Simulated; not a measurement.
# Mn4K4P4, PBE: a self-consistent calculation at fixed positions

Program: an electronic-structure code (development build), plane waves with its own PAW datasets. The cell is a slab in vacuum. It was generated, and needn't be a real material.

## Input

Lengths are in Å, energies in eV and positions fractional. Keys for the starting density, mixing and convergence are left out.

```yaml
crystal:
  lattice:
    - [8.720794, 0.0, 0.0]
    - [0.001673, 4.256212, 0.0]
    - [0.0, 0.0, 23.75934084]
  atoms:
    - { symbol: Mn, position: [0.777882, 0.957102, 0.46139057] }
    - { symbol: Mn, position: [0.608766, 0.041271, 0.62088784] }
    - { symbol: Mn, position: [0.948008, 0.525195, 0.37100701] }
    - { symbol: Mn, position: [0.715839, 0.575235, 0.54115702] }
    - { symbol: K, position: [0.435279, 0.929448, 0.47307013] }
    - { symbol: K, position: [0.218709, 0.955365, 0.64224597] }
    - { symbol: K, position: [0.313304, 0.486425, 0.35775403] }
    - { symbol: K, position: [0.106502, 0.488416, 0.5061888] }
    - { symbol: P, position: [0.097368, 0.923473, 0.39999576] }
    - { symbol: P, position: [0.835875, 0.023794, 0.56287308] }
    - { symbol: P, position: [0.653919, 0.479526, 0.43736986] }
    - { symbol: P, position: [0.388496, 0.505602, 0.59897905] }
kpoints:
  mp_grid: { grid: [2, 4, 1], shift: [0.0, 0.5, 0.0] }
magnetization:
  spin_polarized: false
scf:
  occupations: { method: cold, width: 0.0186 }
  lower_state_search: "off"
hamiltonian:
  pseudopotentials: { kind: paw }
  xc: pbe
efield:
  axis: 3
  dipole_correction: true
  amplitude: -0.048
basis:
  ecutwfc: 420
```

## Result

- Free energy: -24760.4652 eV per cell, -2063.3721 eV per atom (its zero depends on the PAW datasets)
- Energy extrapolated to zero smearing: -24760.4643 eV per cell
- Valence electrons: 116
- k-points at the start of the run: 4
- Spin: not polarised

Electrons near each atom are the smooth valence density's integral over a sphere (radii in Å: Mn 1.40, K 1.40, P 1.39). The spheres may overlap, only waves up to 11 Å⁻¹ are summed, and the values aren't ionic charges.

| Atom | Electrons |
|---|---|
| Mn 1 | 14.30 |
| Mn 2 | 13.95 |
| Mn 3 | 14.07 |
| Mn 4 | 14.34 |
| K 5 | 7.92 |
| K 6 | 7.93 |
| K 7 | 7.88 |
| K 8 | 7.86 |
| P 9 | 4.41 |
| P 10 | 4.57 |
| P 11 | 4.43 |
| P 12 | 4.22 |

Long-wave Fourier components of the smooth valence density, as its integral over the cell times exp(-iG·r), in electrons:

| h k l | d, Å | Re | Im |
|---|---|---|---|
| 0 0 1 | 23.759 | -95.9 | -1.45 |
| 0 0 2 | 11.880 | 48.3 | 1.73 |
| 1 0 0 | 8.721 | -0.76 | 19.9 |
| 1 0 1 | 8.187 | -1.64 | -37.3 |
| 1 0 -1 | 8.187 | 4.17 | -5.26 |
| 0 0 3 | 7.920 | -2.06 | -0.91 |
| 1 0 2 | 7.030 | 2.44 | 45.4 |
| 1 0 -2 | 7.030 | -6.83 | 0.36 |
| 0 0 4 | 5.940 | -19.3 | 0.25 |
| 1 0 3 | 5.863 | -2.19 | -35.9 |
| 1 0 -3 | 5.863 | 6.87 | -4.07 |
| 1 0 4 | 4.909 | 1.81 | 11.0 |
| 1 0 -4 | 4.909 | -3.67 | 10.2 |
| 0 0 5 | 4.752 | 11.9 | -1.11 |

This state isn't known to be the ground state.
